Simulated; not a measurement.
# InTl2As2S6, r2SCAN with spin-orbit coupling: a self-consistent calculation at fixed positions

Program: an electronic-structure code (development build), plane waves with its own PAW datasets. The cell is a known structure type with other elements put in, then strained and with its atoms displaced. It was generated, and needn't be a real material.

## Input

Lengths are in Å, energies in eV and positions fractional. Keys for the starting density, mixing and convergence are left out.

```yaml
crystal:
  lattice:
    - [6.764601, 0.020341, -0.052181]
    - [-3.364685, 5.827392, 0.029945]
    - [-0.055962, 0.004774, 7.25073]
  atoms:
    - { symbol: In, position: [0.999272, 0.979408, 0.995597] }
    - { symbol: Tl, position: [0.323536, 0.671817, 0.37366] }
    - { symbol: Tl, position: [0.672986, 0.32622, 0.602141] }
    - { symbol: As, position: [0.335437, 0.67393, 0.927604] }
    - { symbol: As, position: [0.66903, 0.321183, 0.063551] }
    - { symbol: S, position: [0.200907, 0.338846, 0.775686] }
    - { symbol: S, position: [0.657844, 0.868022, 0.769867] }
    - { symbol: S, position: [0.134351, 0.791199, 0.753249] }
    - { symbol: S, position: [0.791838, 0.666868, 0.225192] }
    - { symbol: S, position: [0.326024, 0.111271, 0.23086] }
    - { symbol: S, position: [0.872007, 0.206679, 0.23971] }
kpoints:
  mp_grid: { grid: [3, 3, 3], shift: [0.0, 0.0, 0.0] }
magnetization:
  noncollinear: true
  spin_orbit: true
scf:
  occupations: { method: fermi_dirac, width: 0.0253 }
hamiltonian:
  pseudopotentials: { kind: paw_fr }
  xc: r2scan
basis:
  ecutwfc: 500
```

## Result

- Free energy: -43613.1474 eV per cell, -3964.8316 eV per atom (its zero depends on the PAW datasets)
- Energy extrapolated to zero smearing: -43613.1351 eV per cell
- Valence electrons: 105
- k-points at the start of the run: 14
- Spin: spinor wavefunctions, with every site's spin moment under 0.01 μB

Electrons near each atom are the smooth valence density's integral over a sphere (radii in Å: In 1.40, Tl 1.40, As 1.40, S 1.32). The spheres may overlap, only waves up to 11 Å⁻¹ are summed, and the values aren't ionic charges.

| Atom | Electrons |
|---|---|
| In 1 | 11.43 |
| Tl 2 | 11.12 |
| Tl 3 | 11.12 |
| As 4 | 14.20 |
| As 5 | 13.99 |
| S 6 | 5.28 |
| S 7 | 5.32 |
| S 8 | 5.31 |
| S 9 | 5.27 |
| S 10 | 5.25 |
| S 11 | 5.27 |

Long-wave Fourier components of the smooth valence density, as its integral over the cell times exp(-iG·r), in electrons:

| h k l | d, Å | Re | Im |
|---|---|---|---|
| 0 0 1 | 7.250 | 22.7 | -0.28 |
| 1 0 0 | 5.868 | -7.57 | -0.20 |
| 0 1 0 | 5.838 | -6.37 | 1.71 |
| 1 -1 0 | 5.837 | -12.3 | -0.60 |
| 1 0 -1 | 4.590 | 0.96 | -0.14 |
| 1 -1 -1 | 4.578 | 12.0 | -0.56 |
| 0 1 1 | 4.550 | 2.01 | 1.50 |
| 0 1 -1 | 4.544 | 11.4 | 1.76 |
| 1 0 1 | 4.533 | 9.88 | -0.32 |
| 1 -1 1 | 4.516 | 1.47 | 0.48 |
| 0 0 2 | 3.625 | 5.38 | 1.39 |
| 1 1 0 | 3.382 | 38.3 | 0.58 |
| 2 -1 0 | 3.382 | 38.1 | -1.26 |
| 1 -2 0 | 3.364 | 37.4 | -3.63 |

A later search on this cell and these settings reached a lower state, so the state above isn't the ground state.
